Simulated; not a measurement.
# Rh3LaB, PBE: a self-consistent calculation at fixed positions

Program: an electronic-structure code (development build), plane waves with its own PAW datasets. The cell is strained, with displaced atoms. It was generated, and needn't be a real material.

## Input

Lengths are in Å, energies in eV and positions fractional. Keys for the starting density, mixing and convergence are left out.

```yaml
crystal:
  lattice:
    - [4.352705, -0.00637, -0.009704]
    - [-0.00637, 4.346645, 0.005716]
    - [-0.009704, 0.005716, 4.360422]
  atoms:
    - { symbol: Rh, position: [0.005822, 0.500659, 0.503142] }
    - { symbol: Rh, position: [0.504408, 0.011327, 0.505797] }
    - { symbol: Rh, position: [0.49995, 0.487638, 0.990756] }
    - { symbol: La, position: [0.00703, 0.000513, 0.9787] }
    - { symbol: B, position: [0.510534, 0.504088, 0.486172] }
kpoints:
  mp_grid: { grid: [4, 4, 4], shift: [0.0, 0.5, 0.0] }
magnetization:
  spin_polarized: false
scf:
  occupations: { method: fermi_dirac }
  lower_state_search: "off"
hamiltonian:
  pseudopotentials: { kind: paw }
  xc: pbe
basis:
  ecutwfc: 420
```

## Result

- Free energy: -25617.9940 eV per cell, -5123.5988 eV per atom (its zero depends on the PAW datasets)
- Energy extrapolated to zero smearing: -25617.9371 eV per cell
- Valence electrons: 65
- k-points at the start of the run: 32
- Spin: not polarised

Electrons near each atom are the smooth valence density's integral over a sphere (radii in Å: Rh 1.40, La 1.40, B 1.15). The spheres may overlap, only waves up to 11 Å⁻¹ are summed, and the values aren't ionic charges.

| Atom | Electrons |
|---|---|
| Rh 1 | 16.30 |
| Rh 2 | 16.31 |
| Rh 3 | 16.30 |
| La 4 | 8.32 |
| B 5 | 3.07 |

Long-wave Fourier components of the smooth valence density, as its integral over the cell times exp(-iG·r), in electrons:

| h k l | d, Å | Re | Im |
|---|---|---|---|
| 0 0 1 | 4.360 | -9.06 | 2.26 |
| 1 0 0 | 4.353 | -9.00 | -0.28 |
| 0 1 0 | 4.347 | -8.98 | -1.93 |
| 1 0 -1 | 3.087 | -5.47 | -0.06 |
| 0 1 1 | 3.082 | -5.28 | 0.08 |
| 1 -1 0 | 3.080 | -5.42 | -1.20 |
| 0 1 -1 | 3.074 | -5.44 | -0.40 |
| 1 0 1 | 3.074 | -5.41 | -0.32 |
| 1 1 0 | 3.071 | -5.38 | 2.05 |
| 1 -1 -1 | 2.522 | 28.8 | -0.96 |
| 1 1 -1 | 2.512 | 28.8 | -0.90 |
| 1 -1 1 | 2.510 | 28.8 | -0.36 |
| 1 1 1 | 2.509 | 28.6 | -0.30 |
| 0 0 2 | 2.180 | 25.0 | 0.65 |

This state isn't known to be the ground state.
